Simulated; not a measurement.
# Te8Pt2Yb2, PBE: a self-consistent calculation at fixed positions

Program: an electronic-structure code (development build), plane waves with its own PAW datasets. The cell is a known structure type with other elements put in, at an estimated volume. It was generated, and needn't be a real material.

## Input

Lengths are in Å, energies in eV and positions fractional. Keys for the starting density, mixing and convergence are left out.

```yaml
crystal:
  lattice:
    - [4.778278, 0.0, 0.0]
    - [2.389139, -8.895445, 0.0]
    - [0.0, 0.0, -8.079537]
  atoms:
    - { symbol: Te, position: [0.5, 0.0, 0.0] }
    - { symbol: Te, position: [0.5, 0.0, 0.5] }
    - { symbol: Pt, position: [0.77375, 0.4525, 0.75] }
    - { symbol: Pt, position: [0.22625, 0.5475, 0.25] }
    - { symbol: Te, position: [0.31762, 0.36476, 0.95174] }
    - { symbol: Te, position: [0.68238, 0.63524, 0.45174] }
    - { symbol: Te, position: [0.68238, 0.63524, 0.04826] }
    - { symbol: Te, position: [0.31762, 0.36476, 0.54826] }
    - { symbol: Yb, position: [0.12919, 0.74162, 0.75] }
    - { symbol: Yb, position: [0.87081, 0.25838, 0.25] }
    - { symbol: Te, position: [0.93584, 0.12832, 0.75] }
    - { symbol: Te, position: [0.06416, 0.87168, 0.25] }
kpoints:
  mp_grid: { grid: [4, 2, 3], shift: [0.0, 0.5, 0.5] }
magnetization:
  spin_polarized: false
scf:
  occupations: { method: fermi_dirac }
  lower_state_search: "off"
hamiltonian:
  pseudopotentials: { kind: paw }
  xc: pbe
basis:
  ecutwfc: 420
```

## Result

- Free energy: -108477.5883 eV per cell, -9039.7990 eV per atom (its zero depends on the PAW datasets)
- Energy extrapolated to zero smearing: -108477.4050 eV per cell
- Valence electrons: 212
- k-points at the start of the run: 8
- Spin: not polarised

Electrons near each atom are the smooth valence density's integral over a sphere (radii in Å: Te 1.40, Pt 1.40, Yb 1.40). The spheres may overlap, only waves up to 11 Å⁻¹ are summed, and the values aren't ionic charges.

| Atom | Electrons |
|---|---|
| Te 1 | 13.94 |
| Te 2 | 13.94 |
| Pt 3 | 16.82 |
| Pt 4 | 16.82 |
| Te 5 | 14.00 |
| Te 6 | 14.00 |
| Te 7 | 14.00 |
| Te 8 | 14.00 |
| Yb 9 | 21.89 |
| Yb 10 | 21.89 |
| Te 11 | 13.98 |
| Te 12 | 13.98 |

Long-wave Fourier components of the smooth valence density, as its integral over the cell times exp(-iG·r), in electrons:

| h k l | d, Å | Re | Im |
|---|---|---|---|
| 0 1 0 | 8.895 | -23.6 | 0.00 |
| 0 1 1 | 5.981 | -1.16 | 0.00 |
| 0 1 -1 | 5.981 | 1.16 | 0.00 |
| 1 0 0 | 4.615 | 9.08 | 0.00 |
| 1 1 0 | 4.615 | 9.08 | 0.00 |
| 0 2 0 | 4.448 | 1.83 | 0.00 |
| 0 0 2 | 4.040 | -26.7 | 0.00 |
| 1 0 1 | 4.007 | 4.20 | 0.00 |
| 1 0 -1 | 4.007 | -4.20 | 0.00 |
| 1 1 1 | 4.007 | -4.20 | 0.00 |
| 1 1 -1 | 4.007 | 4.20 | 0.00 |
| 0 2 1 | 3.896 | -1.51 | 0.00 |
| 0 2 -1 | 3.896 | 1.51 | 0.00 |
| 1 2 0 | 3.721 | -11.0 | 0.00 |

This state isn't known to be the ground state.
